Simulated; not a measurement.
# AgI2, r2SCAN: a self-consistent calculation at fixed positions

Program: an electronic-structure code (development build), plane waves with its own PAW datasets. The cell is a known structure type with other elements put in, at an estimated volume. It was generated, and needn't be a real material.

## Input

Lengths are in Å, energies in eV and positions fractional. Keys for the starting density, mixing and convergence are left out.

```yaml
crystal:
  lattice:
    - [4.322405, 0.0, 0.0]
    - [-2.161202, 3.743314, 0.0]
    - [0.0, 0.0, 6.651418]
  atoms:
    - { symbol: Ag, position: [0.0, 0.0, 0.0] }
    - { symbol: I, position: [0.33333, 0.66667, 0.25] }
    - { symbol: I, position: [0.66667, 0.33333, 0.75] }
kpoints:
  mp_grid: { grid: [5, 5, 3], shift: [0.0, 0.0, 0.0] }
magnetization:
  spin_polarized: false
scf:
  occupations: { method: fermi_dirac }
  lower_state_search: "off"
hamiltonian:
  pseudopotentials: { kind: paw }
  xc: r2scan
basis:
  ecutwfc: 500
```

## Result

- Free energy: -22660.3945 eV per cell, -7553.4648 eV per atom (its zero depends on the PAW datasets)
- Energy extrapolated to zero smearing: -22660.3201 eV per cell
- Valence electrons: 53
- k-points at the start of the run: 12
- Spin: not polarised

Electrons near each atom are the smooth valence density's integral over a sphere (radii in Å: Ag 1.40, I 1.40). The spheres may overlap, only waves up to 11 Å⁻¹ are summed, and the values aren't ionic charges.

| Atom | Electrons |
|---|---|
| Ag 1 | 17.86 |
| I 2 | 15.01 |
| I 3 | 15.01 |

Long-wave Fourier components of the smooth valence density, as its integral over the cell times exp(-iG·r), in electrons:

| h k l | d, Å | Re | Im |
|---|---|---|---|
| 0 0 1 | 6.651 | 17.2 | 0.00 |
| 0 1 0 | 3.743 | 2.51 | 0.00 |
| 1 0 0 | 3.743 | 2.51 | 0.00 |
| 1 -1 0 | 3.743 | 2.51 | 0.00 |
| 0 0 2 | 3.326 | -8.37 | 0.00 |
| 0 1 1 | 3.262 | 32.0 | 0.00 |
| 0 1 -1 | 3.262 | -5.37 | 0.00 |
| 1 0 1 | 3.262 | -5.37 | 0.00 |
| 1 0 -1 | 3.262 | 32.0 | 0.00 |
| 1 -1 1 | 3.262 | 32.0 | 0.00 |
| 1 -1 -1 | 3.262 | -5.37 | 0.00 |
| 0 1 2 | 2.486 | 19.2 | 0.00 |
| 0 1 -2 | 2.486 | 19.2 | 0.00 |
| 1 -1 2 | 2.486 | 19.2 | 0.00 |

This state isn't known to be the ground state.
